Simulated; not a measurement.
# SrFeO3, HSE06: a self-consistent calculation at fixed positions

Program: an electronic-structure code (development build), plane waves with its own PAW datasets. The cell is a known structure type with other elements put in, then strained and with its atoms displaced. It was generated, and needn't be a real material.

## Input

Lengths are in Å, energies in eV and positions fractional. Keys for the starting density, mixing and convergence are left out.

```yaml
crystal:
  lattice:
    - [3.752206, 0.022763, -0.036598]
    - [0.022763, 3.802981, 0.02189]
    - [-0.036598, 0.02189, 3.731553]
  atoms:
    - { symbol: Sr, position: [0.005167, 0.988176, 0.985819] }
    - { symbol: Fe, position: [0.504161, 0.504023, 0.50679], spin: 4.0 }
    - { symbol: O, position: [0.018322, 0.469147, 0.489904] }
    - { symbol: O, position: [0.548027, 0.978017, 0.481253] }
    - { symbol: O, position: [0.529968, 0.497764, 0.971346] }
kpoints:
  mp_grid: { grid: [3, 3, 3], shift: [0, 0, 0] }
magnetization:
  spin_polarized: true
scf:
  occupations: { method: fermi_dirac }
hamiltonian:
  pseudopotentials: { kind: paw }
  xc: hse06
basis:
  ecutwfc: 420
```

## Result

The hybrid ran on the mesh above. Its free energy and density were then corrected to a 5×5×5 mesh, by adding the change that a PBE run showed between the two meshes.

- Free energy: -9729.7544 eV per cell, -1945.9509 eV per atom (its zero depends on the PAW datasets)
- Valence electrons: 44
- k-points at the start of the run: 14
- Spin: collinear
- Total spin moment of the cell: about 3.8 μB

Electrons near each atom are the smooth valence density's integral over a sphere (radii in Å: Sr 1.40, Fe 1.40, O 0.95). The spheres may overlap, only waves up to 11 Å⁻¹ are summed, and the values aren't ionic charges. The spin moments are the program's own, from other spheres that don't overlap.

| Atom | Electrons | Spin moment, μB |
|---|---|---|
| Sr 1 | 8.14 | 0.00 |
| Fe 2 | 17.18 | 3.22 |
| O 3 | 5.78 | 0.07 |
| O 4 | 5.77 | 0.06 |
| O 5 | 5.81 | 0.10 |

Long-wave Fourier components of the smooth valence density, as the integral over the cell of the density times exp(-iG·r), in electrons:

| h k l | d, Å | Re | Im |
|---|---|---|---|
| 0 1 0 | 3.803 | -11.5 | 0.42 |
| 1 0 0 | 3.752 | -11.3 | 2.00 |
| 0 0 1 | 3.731 | -11.6 | 1.06 |
| 1 1 0 | 2.687 | 10.2 | -0.74 |
| 0 1 1 | 2.679 | 10.2 | -0.90 |
| 1 0 -1 | 2.672 | 10.2 | 0.28 |
| 1 -1 0 | 2.654 | 10.6 | 1.81 |
| 0 1 -1 | 2.647 | 10.1 | 1.27 |
| 1 0 1 | 2.620 | 9.91 | -0.99 |
| 1 1 -1 | 2.186 | 3.76 | -2.16 |
| 1 -1 -1 | 2.186 | 3.04 | -5.31 |
| 1 1 1 | 2.175 | 4.02 | 1.57 |
| 1 -1 1 | 2.141 | 3.60 | -1.61 |
| 0 2 0 | 1.901 | 18.0 | 1.82 |

This state isn't known to be the ground state. The atoms' spin moments are those before the correction to the finer mesh. A hybrid can settle in a wrong state on a partly filled d or f shell, so these values are doubtful.
